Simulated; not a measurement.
# Sc2Fe2O6, PBE +U: a self-consistent calculation at fixed positions

Program: an electronic-structure code (development build), plane waves with its own PAW datasets. The cell matches entry 4122825 of the Crystallography Open Database, at 1.022 times its volume per atom.

## Input

Lengths are in Å, energies in eV and positions fractional. Keys for the starting density, mixing and convergence are left out.

```yaml
crystal:
  lattice:
    - [2.61742344, 1.51117321, 4.67944018]
    - [-2.61742344, 1.51117321, 4.67944018]
    - [0.0, -3.02233635, 4.67944018]
  atoms:
    - { symbol: Sc, position: [0.2105, 0.2105, 0.2105] }
    - { symbol: Sc, position: [0.7105, 0.7105, 0.7105] }
    - { symbol: Fe, position: [0.0, 0.0, 0.0] }
    - { symbol: Fe, position: [0.5, 0.5, 0.5] }
    - { symbol: O, position: [0.1205, 0.3997, 0.7933] }
    - { symbol: O, position: [0.7933, 0.1205, 0.3997] }
    - { symbol: O, position: [0.3997, 0.7933, 0.1205] }
    - { symbol: O, position: [0.2933, 0.8997, 0.6205] }
    - { symbol: O, position: [0.8997, 0.6205, 0.2933] }
    - { symbol: O, position: [0.6205, 0.2933, 0.8997] }
kpoints:
  mp_grid: { grid: [4, 4, 4], shift: [0.0, 0.0, 0.0] }
magnetization:
  spin_polarized: true
scf:
  occupations: { method: tetrahedron }
hamiltonian:
  pseudopotentials: { kind: paw }
  xc: pbe
  hubbard:
    projectors: all-electron-ortho-atomic
    sites:
      - { species: Fe, l: d, u_eff: 3.04 }
      - { species: O, l: p, u_eff: 2.48 }
basis:
  ecutwfc: 420
```

## Result

- Free energy: -16637.8297 eV per cell, -1663.7830 eV per atom (its zero depends on the PAW datasets)
- Valence electrons: 90
- k-points at the start of the run: 36 (the crystal's symmetry wasn't imposed)
- Spin: collinear
- Total spin moment of the cell: about 0.0 μB

Electrons near each atom are the smooth valence density's integral over a sphere (radii in Å: Sc 1.40, Fe 1.40, O 0.95). The spheres may overlap, only waves up to 11 Å⁻¹ are summed, and the values aren't ionic charges. The spin moments are the program's own, from other spheres that don't overlap.

| Atom | Electrons | Spin moment, μB |
|---|---|---|
| Sc 1 | 9.98 | -0.01 |
| Sc 2 | 9.98 | 0.01 |
| Fe 3 | 15.61 | -3.86 |
| Fe 4 | 15.61 | 3.86 |
| O 5 | 5.77 | 0.05 |
| O 6 | 5.77 | 0.05 |
| O 7 | 5.77 | 0.05 |
| O 8 | 5.77 | -0.05 |
| O 9 | 5.77 | -0.05 |
| O 10 | 5.77 | -0.05 |

Long-wave Fourier components of the smooth valence density, as its integral over the cell times exp(-iG·r), in electrons:

| h k l | d, Å | Re | Im |
|---|---|---|---|
| 1 1 0 | 3.808 | 14.0 | -10.1 |
| 0 1 1 | 3.808 | 14.0 | -10.1 |
| 1 0 1 | 3.808 | 14.0 | -10.1 |
| 1 2 1 | 2.775 | 24.5 | 9.41 |
| 2 1 1 | 2.775 | 24.5 | 9.41 |
| 1 1 2 | 2.775 | 24.5 | 9.41 |
| 1 -1 0 | 2.617 | 19.8 | 0.00 |
| 0 1 -1 | 2.617 | 19.8 | 0.00 |
| 1 0 -1 | 2.617 | 19.8 | 0.00 |
| 2 2 2 | 2.340 | 2.73 | 5.99 |
| 1 2 0 | 2.284 | 16.6 | -6.99 |
| 2 1 0 | 2.284 | -16.6 | 6.99 |
| 0 2 1 | 2.284 | -16.6 | 6.99 |
| 2 0 1 | 2.284 | 16.6 | -6.99 |

This state isn't known to be the ground state.
